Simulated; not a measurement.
# NiF6Rh, r2SCAN: a self-consistent calculation at fixed positions

Program: an electronic-structure code (development build), plane waves with its own PAW datasets. The cell is a known structure type with other elements put in, at an estimated volume. It was generated, and needn't be a real material.

## Input

Lengths are in Å, energies in eV and positions fractional. Keys for the starting density, mixing and convergence are left out.

```yaml
crystal:
  lattice:
    - [4.91137209, 0.0, 0.0]
    - [-2.45568554, 4.25337699, 0.0]
    - [-2.45568554, 1.41779199, 4.54277]
  atoms:
    - { symbol: Ni, position: [0.5, 0.5, 0.5] }
    - { symbol: F, position: [0.242, 0.118, 0.751] }
    - { symbol: F, position: [0.882, 0.373, 0.751] }
    - { symbol: F, position: [0.627, 0.758, 0.751] }
    - { symbol: F, position: [0.758, 0.882, 0.249] }
    - { symbol: F, position: [0.118, 0.627, 0.249] }
    - { symbol: F, position: [0.373, 0.242, 0.249] }
    - { symbol: Rh, position: [0.0, 0.0, 0.0] }
kpoints:
  mp_grid: { grid: [5, 5, 4], shift: [0.0, 0.0, 0.0] }
magnetization:
  spin_polarized: true
scf:
  occupations: { method: methfessel_paxton, width: 0.0592 }
hamiltonian:
  pseudopotentials: { kind: paw }
  xc: r2scan
basis:
  ecutwfc: 500
```

## Result

- Free energy: -17117.0636 eV per cell, -2139.6329 eV per atom (its zero depends on the PAW datasets)
- Energy extrapolated to zero smearing: -17117.0636 eV per cell
- Valence electrons: 77
- k-points at the start of the run: 51
- Spin: collinear
- Total spin moment of the cell: about 3.0 μB

Electrons near each atom are the smooth valence density's integral over a sphere (radii in Å: Ni 1.38, F 0.96, Rh 1.40). The spheres may overlap, only waves up to 11 Å⁻¹ are summed, and the values aren't ionic charges. The spin moments are the program's own, from other spheres that don't overlap.

| Atom | Electrons | Spin moment, μB |
|---|---|---|
| Ni 1 | 17.85 | 1.76 |
| F 2 | 6.77 | 0.08 |
| F 3 | 6.77 | 0.08 |
| F 4 | 6.77 | 0.08 |
| F 5 | 6.77 | 0.08 |
| F 6 | 6.77 | 0.08 |
| F 7 | 6.77 | 0.08 |
| Rh 8 | 17.17 | 0.56 |

Long-wave Fourier components of the smooth valence density, as its integral over the cell times exp(-iG·r), in electrons:

| h k l | d, Å | Re | Im |
|---|---|---|---|
| 0 0 1 | 4.543 | -1.87 | 0.00 |
| 1 0 0 | 4.060 | -1.24 | 0.00 |
| 1 -1 -1 | 4.060 | -1.24 | 0.00 |
| 0 1 0 | 4.060 | -1.24 | 0.00 |
| 1 0 -1 | 3.608 | 30.7 | 0.00 |
| 0 1 1 | 3.608 | 30.7 | 0.00 |
| 1 -1 0 | 3.608 | 30.7 | 0.00 |
| 1 0 1 | 2.659 | 18.0 | 0.00 |
| 1 -1 -2 | 2.659 | 18.0 | 0.00 |
| 0 1 -1 | 2.659 | 18.0 | 0.00 |
| 2 -1 -1 | 2.456 | 7.07 | 0.00 |
| 1 1 0 | 2.456 | 7.07 | 0.00 |
| 1 -2 -1 | 2.456 | 7.07 | 0.00 |
| 0 1 2 | 2.295 | -4.27 | 0.00 |

This state isn't known to be the ground state.
